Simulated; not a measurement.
# Cd2Rh4Li8, a composed functional: a self-consistent calculation at fixed positions

Program: an electronic-structure code (development build), plane waves with its own PAW datasets. The cell is a known structure type with other elements put in, then strained and with its atoms displaced. It was generated, and needn't be a real material.

## Input

Lengths are in Å, energies in eV and positions fractional. Keys for the starting density, mixing and convergence are left out.

```yaml
crystal:
  lattice:
    - [0.057472, 4.759738, 4.741974]
    - [4.846031, 0.00544, 4.794005]
    - [4.819528, 4.785266, 0.031943]
  atoms:
    - { symbol: Cd, position: [0.988701, 0.995062, 0.020759] }
    - { symbol: Cd, position: [0.252954, 0.248054, 0.247293] }
    - { symbol: Rh, position: [0.629769, 0.634051, 0.629789] }
    - { symbol: Rh, position: [0.105972, 0.654336, 0.608076] }
    - { symbol: Rh, position: [0.636238, 0.609861, 0.121811] }
    - { symbol: Rh, position: [0.64298, 0.137458, 0.608949] }
    - { symbol: Li, position: [0.412491, 0.388266, 0.402366] }
    - { symbol: Li, position: [0.428449, 0.850872, 0.846848] }
    - { symbol: Li, position: [0.396919, 0.36574, 0.841405] }
    - { symbol: Li, position: [0.859149, 0.411034, 0.863959] }
    - { symbol: Li, position: [0.8347, 0.397033, 0.38793] }
    - { symbol: Li, position: [0.862829, 0.841705, 0.863846] }
    - { symbol: Li, position: [0.409617, 0.813267, 0.375131] }
    - { symbol: Li, position: [0.845525, 0.854326, 0.439484] }
kpoints:
  mp_grid: { grid: [4, 3, 3], shift: [0.0, 0.0, 0.0] }
magnetization:
  spin_polarized: false
scf:
  occupations: { method: tetrahedron }
  lower_state_search: "off"
hamiltonian:
  pseudopotentials: { kind: paw }
  xc: { exchange: { slater: 0.29, rpbe: 0.71 }, correlation: pbesol }
basis:
  ecutwfc: 420
```

## Result

- Free energy: -43514.1194 eV per cell, -3108.1514 eV per atom (its zero depends on the PAW datasets)
- Valence electrons: 132
- k-points at the start of the run: 19
- Spin: not polarised

Electrons near each atom are the smooth valence density's integral over a sphere (radii in Å: Cd 1.40, Rh 1.40, Li 1.40). The spheres may overlap, only waves up to 11 Å⁻¹ are summed, and the values aren't ionic charges.

| Atom | Electrons |
|---|---|
| Cd 1 | 18.74 |
| Cd 2 | 18.75 |
| Rh 3 | 16.29 |
| Rh 4 | 16.25 |
| Rh 5 | 16.29 |
| Rh 6 | 16.28 |
| Li 7 | 3.91 |
| Li 8 | 3.68 |
| Li 9 | 3.44 |
| Li 10 | 3.71 |
| Li 11 | 3.78 |
| Li 12 | 3.80 |
| Li 13 | 3.62 |
| Li 14 | 4.37 |

Long-wave Fourier components of the smooth valence density, as its integral over the cell times exp(-iG·r), in electrons:

| h k l | d, Å | Re | Im |
|---|---|---|---|
| 1 1 1 | 5.550 | -4.87 | -7.42 |
| 0 1 0 | 5.542 | -4.70 | 6.60 |
| 0 0 1 | 5.501 | -6.81 | 1.59 |
| 1 0 0 | 5.462 | -2.88 | 10.9 |
| 0 1 1 | 4.803 | -4.16 | -2.14 |
| 1 0 1 | 4.770 | -3.10 | -1.52 |
| 1 1 0 | 4.751 | 2.10 | 1.35 |
| 1 2 1 | 3.408 | 30.1 | 4.47 |
| 1 1 2 | 3.396 | 29.7 | 2.29 |
| 1 -1 0 | 3.373 | 30.0 | -4.82 |
| 0 1 -1 | 3.373 | 28.9 | -0.85 |
| 2 1 1 | 3.359 | 29.7 | -1.57 |
| 1 0 -1 | 3.349 | 29.0 | 0.16 |
| 1 2 2 | 2.910 | 26.3 | -29.4 |

This state isn't known to be the ground state.
